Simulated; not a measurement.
# NdBi2O4Br, LDA: a self-consistent calculation at fixed positions

Program: an electronic-structure code (development build), plane waves with its own PAW datasets. The cell is strained, with displaced atoms. It was generated, and needn't be a real material.

## Input

Lengths are in Å, energies in eV and positions fractional. Keys for the starting density, mixing and convergence are left out.

```yaml
crystal:
  lattice:
    - [3.96909, -0.018686, -0.012242]
    - [-0.018686, 4.02314, -0.012163]
    - [-0.028735, -0.02855, 9.500438]
  atoms:
    - { symbol: Nd, position: [0.002362, 0.996986, 0.010406] }
    - { symbol: Bi, position: [0.491655, 0.490486, 0.722323] }
    - { symbol: Bi, position: [0.516109, 0.498254, 0.280662] }
    - { symbol: O, position: [0.510443, 0.98808, 0.841042] }
    - { symbol: O, position: [0.991489, 0.500369, 0.836774] }
    - { symbol: O, position: [0.497049, 0.994261, 0.164721] }
    - { symbol: O, position: [0.006793, 0.495738, 0.164397] }
    - { symbol: Br, position: [0.996271, 0.995829, 0.499407] }
kpoints:
  mp_grid: { grid: [5, 5, 2], shift: [0.5, 0.0, 0.5] }
magnetization:
  spin_polarized: false
scf:
  occupations: { method: fermi_dirac }
  lower_state_search: "off"
hamiltonian:
  pseudopotentials: { kind: paw }
  xc: lda
total_charge: -2
basis:
  ecutwfc: 420
```

## Result

- Free energy: -36212.9210 eV per cell, -4526.6151 eV per atom (its zero depends on the PAW datasets)
- Energy extrapolated to zero smearing: -36212.5505 eV per cell
- Valence electrons: 77
- k-points at the start of the run: 25
- Spin: not polarised

Electrons near each atom are the smooth valence density's integral over a sphere (radii in Å: Nd 1.40, Bi 1.40, O 0.95, Br 1.40). The spheres may overlap, only waves up to 11 Å⁻¹ are summed, and the values aren't ionic charges.

| Atom | Electrons |
|---|---|
| Nd 1 | 11.65 |
| Bi 2 | 12.90 |
| Bi 3 | 12.92 |
| O 4 | 5.63 |
| O 5 | 5.64 |
| O 6 | 5.66 |
| O 7 | 5.66 |
| Br 8 | 6.15 |

Long-wave Fourier components of the smooth valence density, as its integral over the cell times exp(-iG·r), in electrons:

| h k l | d, Å | Re | Im |
|---|---|---|---|
| 0 0 1 | 9.500 | 13.5 | -0.93 |
| 0 0 2 | 4.750 | -15.8 | -0.63 |
| 0 1 0 | 4.023 | -7.00 | 0.01 |
| 1 0 0 | 3.969 | -6.95 | 0.75 |
| 0 1 -1 | 3.713 | 7.80 | 1.05 |
| 0 1 1 | 3.696 | 8.14 | -0.23 |
| 1 0 -1 | 3.670 | 7.07 | 0.37 |
| 1 0 1 | 3.654 | 8.33 | -0.67 |
| 0 0 3 | 3.167 | -6.17 | -1.06 |
| 0 1 -2 | 3.079 | 25.4 | 1.62 |
| 0 1 2 | 3.061 | 24.4 | -0.46 |
| 1 0 -2 | 3.055 | 25.6 | 0.74 |
| 1 0 2 | 3.037 | 23.0 | -1.69 |
| 1 -1 0 | 2.839 | 6.30 | -0.36 |

This state isn't known to be the ground state.
